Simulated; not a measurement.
# Ce6Ir12, PBE: a self-consistent calculation at fixed positions

Program: an electronic-structure code (development build), plane waves with its own PAW datasets. The cell is a slab in vacuum. It was generated, and needn't be a real material.

## Input

Lengths are in Å, energies in eV and positions fractional. Keys for the starting density, mixing and convergence are left out.

```yaml
crystal:
  lattice:
    - [5.495911, 0.0, 0.0]
    - [-3.009312, 4.907351, 0.0]
    - [0.0, 0.0, 23.961188]
  atoms:
    - { symbol: Ce, position: [0.192187, 0.787388, 0.117658] }
    - { symbol: Ce, position: [0.60891, 0.533137, 0.298642] }
    - { symbol: Ce, position: [0.8997, 0.068104, 0.48767] }
    - { symbol: Ce, position: [0.518354, 0.452497, 0.164074] }
    - { symbol: Ce, position: [0.89055, 0.154231, 0.341914] }
    - { symbol: Ce, position: [0.137746, 0.762403, 0.549171] }
    - { symbol: Ir, position: [0.667015, 0.784567, 0.036891] }
    - { symbol: Ir, position: [0.026865, 0.459537, 0.234655] }
    - { symbol: Ir, position: [0.347025, 0.129703, 0.413224] }
    - { symbol: Ir, position: [0.246758, 0.340467, 0.04088] }
    - { symbol: Ir, position: [0.529184, 0.932826, 0.235597] }
    - { symbol: Ir, position: [0.910032, 0.648614, 0.421675] }
    - { symbol: Ir, position: [0.90508, 0.143913, 0.140185] }
    - { symbol: Ir, position: [0.171058, 0.696513, 0.323118] }
    - { symbol: Ir, position: [0.587242, 0.46045, 0.508896] }
    - { symbol: Ir, position: [0.714607, 0.29222, 0.039848] }
    - { symbol: Ir, position: [0.040455, 0.967434, 0.218176] }
    - { symbol: Ir, position: [0.391641, 0.648329, 0.420172] }
kpoints:
  mp_grid: { grid: [4, 4, 1], shift: [0.5, 0.5, 0.0] }
magnetization:
  spin_polarized: false
scf:
  occupations: { method: fermi_dirac }
  lower_state_search: "off"
hamiltonian:
  pseudopotentials: { kind: paw }
  xc: pbe
basis:
  ecutwfc: 420
```

## Result

- Free energy: -182679.0549 eV per cell, -10148.8364 eV per atom (its zero depends on the PAW datasets)
- Energy extrapolated to zero smearing: -182678.3925 eV per cell
- Valence electrons: 276
- k-points at the start of the run: 8
- Spin: not polarised

Electrons near each atom are the smooth valence density's integral over a sphere (radii in Å: Ce 1.40, Ir 1.40). The spheres may overlap, only waves up to 11 Å⁻¹ are summed, and the values aren't ionic charges.

| Atom | Electrons |
|---|---|
| Ce 1 | 9.32 |
| Ce 2 | 9.49 |
| Ce 3 | 9.43 |
| Ce 4 | 9.40 |
| Ce 5 | 9.46 |
| Ce 6 | 9.37 |
| Ir 7 | 15.74 |
| Ir 8 | 16.12 |
| Ir 9 | 15.86 |
| Ir 10 | 15.82 |
| Ir 11 | 15.96 |
| Ir 12 | 16.03 |
| Ir 13 | 15.97 |
| Ir 14 | 16.20 |
| Ir 15 | 15.86 |
| Ir 16 | 15.65 |
| Ir 17 | 16.08 |
| Ir 18 | 15.87 |

Long-wave Fourier components of the smooth valence density, as the integral over the cell of the density times exp(-iG·r), in electrons:

| h k l | d, Å | Re | Im |
|---|---|---|---|
| 0 0 1 | 23.961 | -20.2 | -151 |
| 0 0 2 | 11.981 | 27.1 | -7.50 |
| 0 0 3 | 7.987 | -12.6 | -35.6 |
| 0 0 4 | 5.990 | 33.3 | -3.64 |
| 0 1 0 | 4.907 | -13.1 | 9.54 |
| 1 -1 0 | 4.902 | 1.87 | 3.90 |
| 0 1 1 | 4.808 | 18.6 | -28.8 |
| 0 1 -1 | 4.808 | 4.09 | -24.7 |
| 1 -1 1 | 4.803 | 15.4 | 41.8 |
| 1 -1 -1 | 4.803 | -8.10 | 20.6 |
| 0 0 5 | 4.792 | 22.8 | -42.8 |
| 1 0 0 | 4.685 | 9.13 | 0.91 |
| 1 0 1 | 4.598 | -4.60 | 0.19 |
| 1 0 -1 | 4.598 | 6.20 | 31.2 |

This state isn't known to be the ground state. Spin polarisation was switched off, and a magnetic state may lie much lower.
